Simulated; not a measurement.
# F6CrHg, PBE: a self-consistent calculation at fixed positions

Program: an electronic-structure code (development build), plane waves with its own PAW datasets. The cell is strained, with displaced atoms. It was generated, and needn't be a real material.

## Input

Lengths are in Å, energies in eV and positions fractional. Keys for the starting density, mixing and convergence are left out.

```yaml
crystal:
  lattice:
    - [5.134814, 0.048184, -0.020523]
    - [-2.525679, 4.49835, 0.062279]
    - [-0.04685, -2.959263, 4.900484]
  atoms:
    - { symbol: F, position: [0.25024, 0.847065, 0.796434] }
    - { symbol: F, position: [0.965601, 0.142291, 0.822266] }
    - { symbol: F, position: [0.563826, 0.541494, 0.819872] }
    - { symbol: F, position: [0.723222, 0.184322, 0.25677] }
    - { symbol: F, position: [0.115364, 0.891084, 0.262109] }
    - { symbol: F, position: [0.373775, 0.489403, 0.188917] }
    - { symbol: Cr, position: [0.935824, 0.977156, 0.991395] }
    - { symbol: Hg, position: [0.511082, 0.021138, 0.516923] }
kpoints:
  mp_grid: { grid: [4, 5, 4], shift: [0.5, 0.0, 0.0] }
magnetization:
  spin_polarized: false
scf:
  occupations: { method: methfessel_paxton, width: 0.175 }
  lower_state_search: "off"
hamiltonian:
  pseudopotentials: { kind: paw }
  xc: pbe
basis:
  ecutwfc: 420
```

## Result

- Free energy: -22036.5564 eV per cell, -2754.5696 eV per atom (its zero depends on the PAW datasets)
- Energy extrapolated to zero smearing: -22036.5437 eV per cell
- Valence electrons: 76
- k-points at the start of the run: 40
- Spin: not polarised

Electrons near each atom are the smooth valence density's integral over a sphere (radii in Å: F 0.96, Cr 1.40, Hg 1.40). The spheres may overlap, only waves up to 11 Å⁻¹ are summed, and the values aren't ionic charges.

| Atom | Electrons |
|---|---|
| F 1 | 6.61 |
| F 2 | 6.89 |
| F 3 | 6.64 |
| F 4 | 6.65 |
| F 5 | 6.67 |
| F 6 | 6.63 |
| Cr 7 | 14.94 |
| Hg 8 | 18.46 |

Long-wave Fourier components of the smooth valence density, as its integral over the cell times exp(-iG·r), in electrons:

| h k l | d, Å | Re | Im |
|---|---|---|---|
| 0 0 1 | 4.934 | 4.22 | 1.10 |
| 1 0 0 | 4.311 | -5.96 | 0.30 |
| 0 1 -1 | 4.296 | -2.95 | 1.27 |
| 1 -1 0 | 4.265 | -1.53 | 2.33 |
| 0 1 0 | 3.898 | 27.3 | -0.65 |
| 1 0 -1 | 3.838 | 22.1 | 1.68 |
| 1 -1 1 | 3.770 | 26.9 | 9.03 |
| 1 -1 -1 | 2.866 | 25.4 | 3.12 |
| 1 0 1 | 2.864 | 18.6 | 0.81 |
| 0 1 -2 | 2.832 | 17.7 | -3.79 |
| 1 1 -1 | 2.621 | 9.24 | 1.92 |
| 1 -2 1 | 2.578 | -2.59 | 2.37 |
| 2 -1 0 | 2.567 | 8.17 | 2.29 |
| 0 1 1 | 2.503 | -7.71 | 3.99 |

This state isn't known to be the ground state.
